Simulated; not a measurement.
# ZrS, PBE: a self-consistent calculation at fixed positions

Program: an electronic-structure code (development build), plane waves with its own PAW datasets. The cell matches entry 9008781 of the Crystallography Open Database, at 1.006 times its volume per atom.

## Input

Lengths are in Å, energies in eV and positions fractional. Keys for the starting density, mixing and convergence are left out.

```yaml
crystal:
  lattice:
    - [0.0, 2.63005, 2.63005]
    - [2.63005, 0.0, 2.63005]
    - [2.63005, 2.63005, 0.0]
  atoms:
    - { symbol: Zr, position: [0.0, 0.0, 0.0] }
    - { symbol: S, position: [0.5, 0.5, 0.5] }
kpoints:
  mp_grid: { grid: [6, 6, 6], shift: [0.0, 0.0, 0.0] }
magnetization:
  spin_polarized: false
scf:
  occupations: { method: fermi_dirac }
  lower_state_search: "off"
hamiltonian:
  pseudopotentials: { kind: paw }
  xc: pbe
basis:
  ecutwfc: 420
```

## Result

- Free energy: -5088.6673 eV per cell, -2544.3336 eV per atom (its zero depends on the PAW datasets)
- Energy extrapolated to zero smearing: -5088.6404 eV per cell
- Valence electrons: 18
- k-points at the start of the run: 16
- Spin: not polarised

Electrons near each atom are the smooth valence density's integral over a sphere (radii in Å: Zr 1.40, S 1.32). The spheres may overlap, only waves up to 11 Å⁻¹ are summed, and the values aren't ionic charges.

| Atom | Electrons |
|---|---|
| Zr 1 | 10.10 |
| S 2 | 5.64 |

Long-wave Fourier components of the smooth valence density, as its integral over the cell times exp(-iG·r), in electrons:

| h k l | d, Å | Re | Im |
|---|---|---|---|
| 0 0 1 | 3.037 | 3.31 | 0.00 |
| 0 1 0 | 3.037 | 3.31 | 0.00 |
| 1 0 0 | 3.037 | 3.31 | 0.00 |
| 1 1 1 | 3.037 | 3.31 | 0.00 |
| 0 1 1 | 2.630 | 7.00 | 0.00 |
| 1 0 1 | 2.630 | 7.00 | 0.00 |
| 1 1 0 | 2.630 | 7.00 | 0.00 |
| 0 1 -1 | 1.860 | 3.25 | 0.00 |
| 1 0 -1 | 1.860 | 3.25 | 0.00 |
| 1 1 2 | 1.860 | 3.25 | 0.00 |
| 1 -1 0 | 1.860 | 3.25 | 0.00 |
| 1 2 1 | 1.860 | 3.25 | 0.00 |
| 2 1 1 | 1.860 | 3.25 | 0.00 |
| 0 1 2 | 1.586 | 1.68 | 0.00 |

This state isn't known to be the ground state.
